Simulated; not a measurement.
# VF3, PBEsol +U with spin-orbit coupling: a self-consistent calculation at fixed positions

Program: an electronic-structure code (development build), plane waves with its own PAW datasets. The cell is a known structure type with other elements put in, at an estimated volume, with no exact symmetry. It was generated, and needn't be a real material.

## Input

Lengths are in Å, energies in eV and positions fractional. Keys for the starting density, mixing and convergence are left out.

```yaml
crystal:
  lattice:
    - [3.97214753, 0.0, 0.0]
    - [0.0, 3.97214753, 0.0]
    - [0.0, 0.0, 3.97214753]
  atoms:
    - { symbol: V, position: [0.015490052, 0.010002248, 0.008381314] }
    - { symbol: F, position: [0.503735774, 0.006186462, 0.00322492] }
    - { symbol: F, position: [0.97869873, 0.517987318, 0.997354138] }
    - { symbol: F, position: [0.015975265, 0.000532287, 0.510749763] }
kpoints:
  mp_grid: { grid: [5, 5, 5], shift: [0.5, 0.5, 0.5] }
magnetization:
  noncollinear: true
  spin_orbit: true
scf:
  occupations: { method: gaussian, width: 0.0141 }
hamiltonian:
  pseudopotentials: { kind: paw_fr }
  xc: pbesol
  hubbard:
    projectors: all-electron-ortho-atomic
    sites: [{ species: V, l: d, u_eff: 7.16 }]
basis:
  ecutwfc: 420
```

## Result

- Free energy: -5284.9005 eV per cell, -1321.2251 eV per atom (its zero depends on the PAW datasets)
- Energy extrapolated to zero smearing: -5284.9005 eV per cell
- Valence electrons: 34
- k-points at the start of the run: 63
- Spin: spinor wavefunctions, with every site's spin moment under 0.01 μB

Electrons near each atom are the smooth valence density's integral over a sphere (radii in Å: V 1.40, F 0.96). The spheres may overlap, only waves up to 11 Å⁻¹ are summed, and the values aren't ionic charges.

| Atom | Electrons |
|---|---|
| V 1 | 12.35 |
| F 2 | 6.75 |
| F 3 | 6.74 |
| F 4 | 6.74 |

Eigenvalues of the Hubbard occupation matrices (spin and orbital together):

- V 1 3d: 0.07 0.07 0.07 0.07 0.15 0.15 0.16 0.16 0.99 0.99

Long-wave Fourier components of the smooth valence density, as its integral over the cell times exp(-iG·r), in electrons:

| h k l | d, Å | Re | Im |
|---|---|---|---|
| 0 0 1 | 3.972 | 15.5 | -0.09 |
| 0 1 0 | 3.972 | 15.6 | -0.14 |
| 1 0 0 | 3.972 | 15.4 | -0.57 |
| 0 1 1 | 2.809 | 2.38 | -0.31 |
| 0 1 -1 | 2.809 | 2.45 | 0.17 |
| 1 0 1 | 2.809 | 2.34 | 0.75 |
| 1 0 -1 | 2.809 | 2.36 | 0.45 |
| 1 1 0 | 2.809 | 2.29 | -1.57 |
| 1 -1 0 | 2.809 | 2.53 | -2.17 |
| 1 1 1 | 2.293 | -7.18 | -0.40 |
| 1 1 -1 | 2.293 | -7.14 | -0.37 |
| 1 -1 1 | 2.293 | -6.92 | -1.00 |
| 1 -1 -1 | 2.293 | -6.99 | -0.97 |
| 0 0 2 | 1.986 | 17.5 | -1.16 |

A later search on this cell and these settings reached a state 291 meV per atom lower, so the state above isn't the ground state.
